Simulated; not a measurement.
# Os4S8, PBE: a self-consistent calculation at fixed positions

Program: an electronic-structure code (development build), plane waves with its own PAW datasets. The cell is a known structure type with other elements put in, then strained and with its atoms displaced. It was generated, and needn't be a real material.

## Input

Lengths are in Å, energies in eV and positions fractional. Keys for the starting density, mixing and convergence are left out.

```yaml
crystal:
  lattice:
    - [5.60168, 0.050034, 0.096502]
    - [0.050034, 5.964461, -0.09883]
    - [0.096502, -0.09883, 5.698077]
  atoms:
    - { symbol: Os, position: [0.002624, 0.030581, 0.993178] }
    - { symbol: Os, position: [0.45571, 0.005079, 0.495738] }
    - { symbol: Os, position: [0.500684, 0.513243, 0.015192] }
    - { symbol: Os, position: [0.98109, 0.515227, 0.468154] }
    - { symbol: S, position: [0.405482, 0.404453, 0.381439] }
    - { symbol: S, position: [0.087926, 0.608315, 0.870192] }
    - { symbol: S, position: [0.887119, 0.118447, 0.597398] }
    - { symbol: S, position: [0.57864, 0.889163, 0.130787] }
    - { symbol: S, position: [0.648033, 0.622393, 0.622915] }
    - { symbol: S, position: [0.914388, 0.370487, 0.104397] }
    - { symbol: S, position: [0.122949, 0.878389, 0.3618] }
    - { symbol: S, position: [0.351427, 0.120334, 0.894526] }
kpoints:
  mp_grid: { grid: [3, 3, 3], shift: [0.0, 0.5, 0.0] }
magnetization:
  spin_polarized: false
scf:
  occupations: { method: fermi_dirac }
  lower_state_search: "off"
hamiltonian:
  pseudopotentials: { kind: paw }
  xc: pbe
basis:
  ecutwfc: 420
```

## Result

- Free energy: -52755.0078 eV per cell, -4396.2507 eV per atom (its zero depends on the PAW datasets)
- Energy extrapolated to zero smearing: -52754.9827 eV per cell
- Valence electrons: 112
- k-points at the start of the run: 14
- Spin: not polarised

Electrons near each atom are the smooth valence density's integral over a sphere (radii in Å: Os 1.40, S 1.32). The spheres may overlap, only waves up to 11 Å⁻¹ are summed, and the values aren't ionic charges.

| Atom | Electrons |
|---|---|
| Os 1 | 15.34 |
| Os 2 | 15.13 |
| Os 3 | 14.95 |
| Os 4 | 15.27 |
| S 5 | 5.58 |
| S 6 | 5.47 |
| S 7 | 5.40 |
| S 8 | 5.61 |
| S 9 | 5.70 |
| S 10 | 5.89 |
| S 11 | 5.73 |
| S 12 | 5.80 |

Long-wave Fourier components of the smooth valence density, as the integral over the cell of the density times exp(-iG·r), in electrons:

| h k l | d, Å | Re | Im |
|---|---|---|---|
| 0 1 0 | 5.961 | -0.41 | -0.61 |
| 0 0 1 | 5.693 | 0.33 | -4.56 |
| 1 0 0 | 5.599 | 1.63 | -2.95 |
| 0 1 -1 | 4.190 | -0.68 | -5.25 |
| 1 1 0 | 4.119 | -1.01 | -8.56 |
| 1 0 1 | 4.063 | -0.48 | 0.96 |
| 0 1 1 | 4.048 | 0.45 | -0.46 |
| 1 -1 0 | 4.044 | 0.41 | -3.39 |
| 1 0 -1 | 3.925 | 1.31 | -1.33 |
| 1 -1 1 | 3.375 | 30.2 | 10.0 |
| 1 1 1 | 3.340 | 28.9 | -1.10 |
| 1 1 -1 | 3.334 | 28.9 | -1.52 |
| 1 -1 -1 | 3.224 | 28.4 | 4.97 |
| 0 2 0 | 2.981 | 37.5 | -7.49 |

This state isn't known to be the ground state.
